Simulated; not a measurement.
# La6Ga3B2Br3, PBE: a self-consistent calculation at fixed positions

Program: an electronic-structure code (development build), plane waves with its own PAW datasets. The cell is a known structure type with other elements put in, at an estimated volume. It was generated, and needn't be a real material.

## Input

Lengths are in Å, energies in eV and positions fractional. Keys for the starting density, mixing and convergence are left out.

```yaml
crystal:
  lattice:
    - [8.950268, 0.0, 0.0]
    - [0.0, 3.984024, 0.0]
    - [-4.074515, 0.0, 9.822196]
  atoms:
    - { symbol: La, position: [0.37219, 0.5, 0.22227] }
    - { symbol: La, position: [0.62781, 0.5, 0.77773] }
    - { symbol: La, position: [0.28665, 0.0, 0.48357] }
    - { symbol: La, position: [0.71335, 0.0, 0.51643] }
    - { symbol: Ga, position: [0.5, 0.5, 0.5] }
    - { symbol: B, position: [0.0928, 0.0, 0.065] }
    - { symbol: B, position: [0.9072, 0.0, 0.935] }
    - { symbol: Br, position: [0.65045, 0.0, 0.18683] }
    - { symbol: Br, position: [0.34955, 0.0, 0.81317] }
    - { symbol: Br, position: [0.0, 0.5, 0.5] }
    - { symbol: La, position: [0.94329, 0.5, 0.16333] }
    - { symbol: La, position: [0.05671, 0.5, 0.83667] }
    - { symbol: Ga, position: [0.1673, 0.0, 0.2264] }
    - { symbol: Ga, position: [0.8327, 0.0, 0.7736] }
kpoints:
  mp_grid: { grid: [2, 5, 2], shift: [0.0, 0.5, 0.5] }
magnetization:
  spin_polarized: false
scf:
  occupations: { method: fermi_dirac, width: 0.0122 }
  lower_state_search: "off"
hamiltonian:
  pseudopotentials: { kind: paw }
  xc: pbe
basis:
  ecutwfc: 420
```

## Result

- Free energy: -57511.5796 eV per cell, -4107.9700 eV per atom (its zero depends on the PAW datasets)
- Energy extrapolated to zero smearing: -57511.5775 eV per cell
- Valence electrons: 132
- k-points at the start of the run: 6
- Spin: not polarised

Electrons near each atom are the smooth valence density's integral over a sphere (radii in Å: La 1.40, Ga 1.40, B 1.15, Br 1.40). The spheres may overlap, only waves up to 11 Å⁻¹ are summed, and the values aren't ionic charges.

| Atom | Electrons |
|---|---|
| La 1 | 8.41 |
| La 2 | 8.41 |
| La 3 | 8.48 |
| La 4 | 8.48 |
| Ga 5 | 12.71 |
| B 6 | 3.49 |
| B 7 | 3.49 |
| Br 8 | 6.09 |
| Br 9 | 6.09 |
| Br 10 | 6.12 |
| La 11 | 8.33 |
| La 12 | 8.33 |
| Ga 13 | 13.43 |
| Ga 14 | 13.43 |

Long-wave Fourier components of the smooth valence density, as its integral over the cell times exp(-iG·r), in electrons:

| h k l | d, Å | Re | Im |
|---|---|---|---|
| 0 0 1 | 9.822 | -11.2 | 0.00 |
| 1 0 0 | 8.267 | 3.62 | 0.00 |
| 1 0 -1 | 8.017 | 43.3 | 0.00 |
| 1 0 1 | 5.389 | -2.48 | 0.00 |
| 1 0 -2 | 5.184 | -12.6 | 0.00 |
| 0 0 2 | 4.911 | -15.2 | 0.00 |
| 2 0 -1 | 4.471 | 7.69 | 0.00 |
| 2 0 0 | 4.134 | 0.93 | 0.00 |
| 2 0 -2 | 4.008 | 18.2 | 0.00 |
| 0 1 0 | 3.984 | 7.16 | 0.00 |
| 0 1 1 | 3.692 | 5.26 | 0.00 |
| 0 1 -1 | 3.692 | 5.26 | 0.00 |
| 1 0 2 | 3.652 | -9.76 | 0.00 |
| 1 1 0 | 3.589 | 9.81 | 0.00 |

This state isn't known to be the ground state.
